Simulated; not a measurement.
# F6MnNb2Na, r2SCAN +U: a self-consistent calculation at fixed positions

Program: an electronic-structure code (development build), plane waves with its own PAW datasets. The cell is a known structure type with other elements put in, then strained and with its atoms displaced. It was generated, and needn't be a real material.

## Input

Lengths are in Å, energies in eV and positions fractional. Keys for the starting density, mixing and convergence are left out.

```yaml
crystal:
  lattice:
    - [-0.008479, 5.323453, 0.00196]
    - [5.21034, -0.008479, 0.024688]
    - [2.582858, 2.656053, -3.841539]
  atoms:
    - { symbol: F, position: [0.22574, 0.226574, 0.545767] }
    - { symbol: F, position: [0.777, 0.770956, 0.451409] }
    - { symbol: Mn, position: [0.994887, 0.996455, 0.006939], spin: 4.5 }
    - { symbol: Nb, position: [0.746101, 0.252362, 0.506012], spin: -1.0 }
    - { symbol: Nb, position: [0.253711, 0.747513, 0.500487], spin: 1.0 }
    - { symbol: F, position: [0.224085, 0.208858, 0.008601] }
    - { symbol: F, position: [0.22308, 0.780995, 0.994514] }
    - { symbol: F, position: [0.773677, 0.783596, 0.997512] }
    - { symbol: F, position: [0.786211, 0.224559, 0.994922] }
    - { symbol: Na, position: [0.504222, 0.500428, 0.999139] }
kpoints:
  mp_grid: { grid: [4, 4, 5], shift: [0.0, 0.5, 0.5] }
magnetization:
  spin_polarized: true
scf:
  occupations: { method: fermi_dirac }
hamiltonian:
  pseudopotentials: { kind: paw }
  xc: r2scan
  hubbard:
    projectors: all-electron-ortho-atomic
    sites:
      - { species: Mn, l: d, u_eff: 5.08 }
      - { species: Nb, l: d, u_eff: 1.1 }
    double_counting: amf
basis:
  ecutwfc: 500
```

## Result

- Free energy: -19375.2077 eV per cell, -1937.5208 eV per atom (its zero depends on the PAW datasets)
- Energy extrapolated to zero smearing: -19375.1821 eV per cell
- Valence electrons: 92
- k-points at the start of the run: 40
- Spin: collinear
- Total spin moment of the cell: about 0.0 μB

Electrons near each atom are the smooth valence density's integral over a sphere (radii in Å: F 0.96, Mn 1.40, Nb 1.40, Na 1.40). The spheres may overlap, only waves up to 11 Å⁻¹ are summed, and the values aren't ionic charges. The spin moments are the program's own, from other spheres that don't overlap.

| Atom | Electrons | Spin moment, μB |
|---|---|---|
| F 1 | 6.85 | -0.02 |
| F 2 | 6.88 | -0.01 |
| Mn 3 | 19.77 | 0.00 |
| Nb 4 | 11.27 | -2.44 |
| Nb 5 | 11.27 | 2.48 |
| F 6 | 6.94 | 0.03 |
| F 7 | 6.93 | 0.00 |
| F 8 | 6.94 | 0.02 |
| F 9 | 6.95 | -0.01 |
| Na 10 | 9.05 | 0.00 |

Long-wave Fourier components of the smooth valence density, as its integral over the cell times exp(-iG·r), in electrons:

| h k l | d, Å | Re | Im |
|---|---|---|---|
| 1 0 0 | 4.382 | 10.6 | 0.57 |
| 1 0 1 | 4.379 | 10.4 | 0.04 |
| 0 1 0 | 4.336 | 11.1 | 0.34 |
| 0 1 1 | 4.298 | 11.8 | -0.23 |
| 0 0 1 | 3.855 | 14.4 | -0.05 |
| 1 -1 0 | 3.730 | 14.5 | -0.34 |
| 1 1 1 | 3.717 | 14.4 | 0.07 |
| 1 -1 1 | 2.689 | 19.1 | -1.19 |
| 1 1 0 | 2.686 | 19.3 | -0.41 |
| 1 -1 -1 | 2.672 | 19.0 | 1.28 |
| 1 1 2 | 2.666 | 18.4 | -0.80 |
| 2 0 1 | 2.662 | 18.9 | -0.13 |
| 0 2 1 | 2.605 | 19.0 | -0.22 |
| 1 0 -1 | 2.315 | 2.57 | 0.75 |

This state isn't known to be the ground state.
